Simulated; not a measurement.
# Au2YbSi2, a composed functional: a self-consistent calculation at fixed positions

Program: an electronic-structure code (development build), plane waves with its own PAW datasets. The cell is a known structure type with other elements put in, at an estimated volume. It was generated, and needn't be a real material.

## Input

Lengths are in Å, energies in eV and positions fractional. Keys for the starting density, mixing and convergence are left out.

```yaml
crystal:
  lattice:
    - [0.0, 4.267621, 0.0]
    - [4.267621, 0.0, 0.0]
    - [2.133811, 2.133811, -5.140971]
  atoms:
    - { symbol: Au, position: [0.75, 0.25, 0.5] }
    - { symbol: Au, position: [0.25, 0.75, 0.5] }
    - { symbol: Yb, position: [0.0, 0.0, 0.0] }
    - { symbol: Si, position: [0.375, 0.375, 0.25] }
    - { symbol: Si, position: [0.625, 0.625, 0.75] }
kpoints:
  mp_grid: { grid: [5, 5, 4], shift: [0.0, 0.0, 0.5] }
magnetization:
  spin_polarized: false
scf:
  occupations: { method: fermi_dirac }
  lower_state_search: "off"
hamiltonian:
  pseudopotentials: { kind: paw }
  xc: { exchange: { slater: 0.5, pbe: 0.5 }, correlation: pbe }
basis:
  ecutwfc: 420
```

## Result

- Free energy: -40791.5824 eV per cell, -8158.3165 eV per atom (its zero depends on the PAW datasets)
- Energy extrapolated to zero smearing: -40791.5060 eV per cell
- Valence electrons: 70
- k-points at the start of the run: 30
- Spin: not polarised

Electrons near each atom are the smooth valence density's integral over a sphere (radii in Å: Au 1.40, Yb 1.40, Si 1.40). The spheres may overlap, only waves up to 11 Å⁻¹ are summed, and the values aren't ionic charges.

| Atom | Electrons |
|---|---|
| Au 1 | 18.09 |
| Au 2 | 18.09 |
| Yb 3 | 21.96 |
| Si 4 | 3.56 |
| Si 5 | 3.56 |

Long-wave Fourier components of the smooth valence density, as its integral over the cell times exp(-iG·r), in electrons:

| h k l | d, Å | Re | Im |
|---|---|---|---|
| 0 0 1 | 5.141 | -11.2 | 0.00 |
| 0 1 0 | 3.942 | 16.1 | 0.00 |
| 1 0 0 | 3.942 | 16.1 | 0.00 |
| 1 0 1 | 3.942 | 16.1 | 0.00 |
| 0 1 1 | 3.942 | 16.1 | 0.00 |
| 1 1 1 | 3.018 | -4.93 | 0.00 |
| 1 -1 0 | 3.018 | -4.93 | 0.00 |
| 0 1 2 | 2.672 | 16.2 | 0.00 |
| 0 1 -1 | 2.672 | 16.2 | 0.00 |
| 1 0 2 | 2.672 | 16.2 | 0.00 |
| 1 0 -1 | 2.672 | 16.2 | 0.00 |
| 1 1 0 | 2.603 | 35.2 | 0.00 |
| 1 -1 1 | 2.603 | 35.2 | 0.00 |
| 1 1 2 | 2.603 | 35.2 | 0.00 |

This state isn't known to be the ground state.
